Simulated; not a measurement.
# HCu3, PBEsol with spin-orbit coupling: a self-consistent calculation at fixed positions

Program: an electronic-structure code (development build), plane waves with its own PAW datasets. The cell is a known structure type with other elements put in, at an estimated volume. It was generated, and needn't be a real material.

## Input

Lengths are in Å, energies in eV and positions fractional. Keys for the starting density, mixing and convergence are left out.

```yaml
crystal:
  lattice:
    - [2.39966563, 0.0, 0.0]
    - [0.0, 4.1933962, 0.0]
    - [0.0, 0.0, 3.86835772]
  atoms:
    - { symbol: H, position: [0.0, 0.0, 0.0] }
    - { symbol: Cu, position: [0.5, 0.5, 0.0], spin: 1, spin_axis: [0.0, 0.0, 1.0] }
    - { symbol: Cu, position: [0.0, 0.65, 0.5], spin: 1, spin_axis: [0.0, 0.0, 1.0] }
    - { symbol: Cu, position: [0.5, 0.17, 0.5], spin: 1, spin_axis: [0.0, 0.0, 1.0] }
kpoints:
  mp_grid: { grid: [7, 4, 5], shift: [0.5, 0.5, 0.0] }
magnetization:
  noncollinear: true
  spin_orbit: true
scf:
  occupations: { method: fermi_dirac }
hamiltonian:
  pseudopotentials: { kind: paw_fr }
  xc: pbesol
basis:
  ecutwfc: 420
```

## Result

- Free energy: -19781.0426 eV per cell, -4945.2606 eV per atom (its zero depends on the PAW datasets)
- Energy extrapolated to zero smearing: -19781.0268 eV per cell
- Valence electrons: 58
- k-points at the start of the run: 42
- Spin: spinor wavefunctions, with every site's spin moment under 0.01 μB

Electrons near each atom are the smooth valence density's integral over a sphere (radii in Å: H 0.66, Cu 1.40). The spheres may overlap, only waves up to 11 Å⁻¹ are summed, and the values aren't ionic charges.

| Atom | Electrons |
|---|---|
| H 1 | 0.50 |
| Cu 2 | 18.89 |
| Cu 3 | 19.12 |
| Cu 4 | 18.83 |

Long-wave Fourier components of the smooth valence density, as its integral over the cell times exp(-iG·r), in electrons:

| h k l | d, Å | Re | Im |
|---|---|---|---|
| 0 1 0 | 4.193 | -17.4 | -1.11 |
| 0 0 1 | 3.868 | -15.3 | 0.00 |
| 0 1 1 | 2.843 | -12.1 | 0.97 |
| 0 1 -1 | 2.843 | -12.1 | 0.97 |
| 1 0 0 | 2.400 | -12.4 | 0.00 |
| 0 2 0 | 2.097 | 2.24 | -21.1 |
| 1 1 0 | 2.083 | -0.41 | 19.7 |
| 1 -1 0 | 2.083 | -0.41 | -19.7 |
| 1 0 1 | 2.039 | -11.1 | 0.00 |
| 1 0 -1 | 2.039 | -11.1 | 0.00 |
| 0 0 2 | 1.934 | 33.4 | 0.00 |
| 0 2 1 | 1.843 | 19.8 | 19.0 |
| 0 2 -1 | 1.843 | 19.8 | 19.0 |
| 1 1 1 | 1.834 | 22.1 | -17.8 |

This state isn't known to be the ground state.
